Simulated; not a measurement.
# Pb2V6, a composed functional: a self-consistent calculation at fixed positions

Program: an electronic-structure code (development build), plane waves with its own PAW datasets. The cell is strained, with displaced atoms. It was generated, and needn't be a real material.

## Input

Lengths are in Å, energies in eV and positions fractional. Keys for the starting density, mixing and convergence are left out.

```yaml
crystal:
  lattice:
    - [4.922052, 0.023494, 0.041775]
    - [0.023494, 5.125512, -0.013068]
    - [0.041775, -0.013068, 4.816252]
  atoms:
    - { symbol: Pb, position: [0.992201, 0.015328, 0.00483] }
    - { symbol: Pb, position: [0.479348, 0.496074, 0.503208] }
    - { symbol: V, position: [0.236482, 0.986427, 0.513071] }
    - { symbol: V, position: [0.500121, 0.740516, 0.016492] }
    - { symbol: V, position: [0.73329, 0.988751, 0.502788] }
    - { symbol: V, position: [0.505223, 0.229493, 0.982668] }
    - { symbol: V, position: [0.986744, 0.500348, 0.758207] }
    - { symbol: V, position: [0.008088, 0.502231, 0.260044] }
kpoints:
  mp_grid: { grid: [4, 4, 4], shift: [0.0, 0.0, 0.5] }
magnetization:
  spin_polarized: false
scf:
  occupations: { method: fermi_dirac }
  lower_state_search: "off"
hamiltonian:
  pseudopotentials: { kind: paw }
  xc:
    exchange: { pbe: { weight: 1.0, kappa: 1.05, mu: 0.1466 } }
    correlation: pbesol
basis:
  ecutwfc: 420
```

## Result

- Free energy: -40961.6399 eV per cell, -5120.2050 eV per atom (its zero depends on the PAW datasets)
- Energy extrapolated to zero smearing: -40961.4783 eV per cell
- Valence electrons: 106
- k-points at the start of the run: 32
- Spin: not polarised

Electrons near each atom are the smooth valence density's integral over a sphere (radii in Å: Pb 1.40, V 1.40). The spheres may overlap, only waves up to 11 Å⁻¹ are summed, and the values aren't ionic charges.

| Atom | Electrons |
|---|---|
| Pb 1 | 12.60 |
| Pb 2 | 12.59 |
| V 3 | 12.41 |
| V 4 | 12.34 |
| V 5 | 12.39 |
| V 6 | 12.39 |
| V 7 | 12.42 |
| V 8 | 12.42 |

Long-wave Fourier components of the smooth valence density, as the integral over the cell of the density times exp(-iG·r), in electrons:

| h k l | d, Å | Re | Im |
|---|---|---|---|
| 0 1 0 | 5.125 | 0.65 | 0.64 |
| 1 0 0 | 4.921 | -0.20 | -0.17 |
| 0 0 1 | 4.816 | -0.20 | 1.03 |
| 1 1 0 | 3.567 | -1.65 | 0.77 |
| 1 -1 0 | 3.533 | -2.59 | 1.83 |
| 0 1 -1 | 3.519 | -2.42 | -2.71 |
| 0 1 1 | 3.500 | 1.56 | -1.35 |
| 1 0 1 | 3.472 | -1.82 | 1.47 |
| 1 0 -1 | 3.413 | -0.59 | 2.34 |
| 1 1 1 | 2.878 | -0.14 | -1.69 |
| 1 -1 1 | 2.871 | 2.78 | 0.05 |
| 1 1 -1 | 2.854 | -0.03 | -1.44 |
| 1 -1 -1 | 2.827 | -3.69 | 0.56 |
| 0 2 0 | 2.563 | 27.3 | -1.57 |

This state isn't known to be the ground state.
